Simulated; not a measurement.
# Ag4CdLu, r2SCAN: a self-consistent calculation at fixed positions

Program: an electronic-structure code (development build), plane waves with its own PAW datasets. The cell is a known structure type with other elements put in, at an estimated volume. It was generated, and needn't be a real material.

## Input

Lengths are in Å, energies in eV and positions fractional. Keys for the starting density, mixing and convergence are left out.

```yaml
crystal:
  lattice:
    - [0.0, 3.832012, 3.832012]
    - [3.832012, 0.0, 3.832012]
    - [3.832012, 3.832012, 0.0]
  atoms:
    - { symbol: Ag, position: [0.37423, 0.37423, 0.37423] }
    - { symbol: Ag, position: [0.87731, 0.37423, 0.37423] }
    - { symbol: Ag, position: [0.37423, 0.37423, 0.87731] }
    - { symbol: Ag, position: [0.37423, 0.87731, 0.37423] }
    - { symbol: Cd, position: [0.0, 0.0, 0.0] }
    - { symbol: Lu, position: [0.75, 0.75, 0.75] }
kpoints:
  mp_grid: { grid: [4, 4, 4], shift: [0.0, 0.0, 0.0] }
magnetization:
  spin_polarized: false
scf:
  occupations: { method: fermi_dirac }
  lower_state_search: "off"
hamiltonian:
  pseudopotentials: { kind: paw }
  xc: r2scan
basis:
  ecutwfc: 500
```

## Result

- Free energy: -53428.4687 eV per cell, -8904.7448 eV per atom (its zero depends on the PAW datasets)
- Energy extrapolated to zero smearing: -53428.4056 eV per cell
- Valence electrons: 121
- k-points at the start of the run: 8
- Spin: not polarised

Electrons near each atom are the smooth valence density's integral over a sphere (radii in Å: Ag 1.40, Cd 1.40, Lu 1.40). The spheres may overlap, only waves up to 11 Å⁻¹ are summed, and the values aren't ionic charges.

| Atom | Electrons |
|---|---|
| Ag 1 | 18.27 |
| Ag 2 | 18.27 |
| Ag 3 | 18.27 |
| Ag 4 | 18.27 |
| Cd 5 | 18.71 |
| Lu 6 | 22.75 |

Long-wave Fourier components of the smooth valence density, as its integral over the cell times exp(-iG·r), in electrons:

| h k l | d, Å | Re | Im |
|---|---|---|---|
| 0 1 0 | 4.425 | -5.29 | -1.92 |
| 1 0 0 | 4.425 | -5.29 | -1.92 |
| 0 0 1 | 4.425 | -5.29 | -1.92 |
| 1 1 1 | 4.425 | -5.29 | 1.92 |
| 1 1 0 | 3.832 | -4.40 | 0.00 |
| 0 1 1 | 3.832 | -4.40 | 0.00 |
| 1 0 1 | 3.832 | -4.40 | 0.00 |
| 1 -1 0 | 2.710 | 28.5 | 0.00 |
| 0 1 -1 | 2.710 | 28.5 | 0.00 |
| 1 0 -1 | 2.710 | 28.5 | 0.00 |
| 1 2 1 | 2.710 | 28.5 | 0.00 |
| 2 1 1 | 2.710 | 28.5 | 0.00 |
| 1 1 2 | 2.710 | 28.5 | 0.00 |
| 0 2 1 | 2.311 | 25.0 | -28.4 |

This state isn't known to be the ground state.
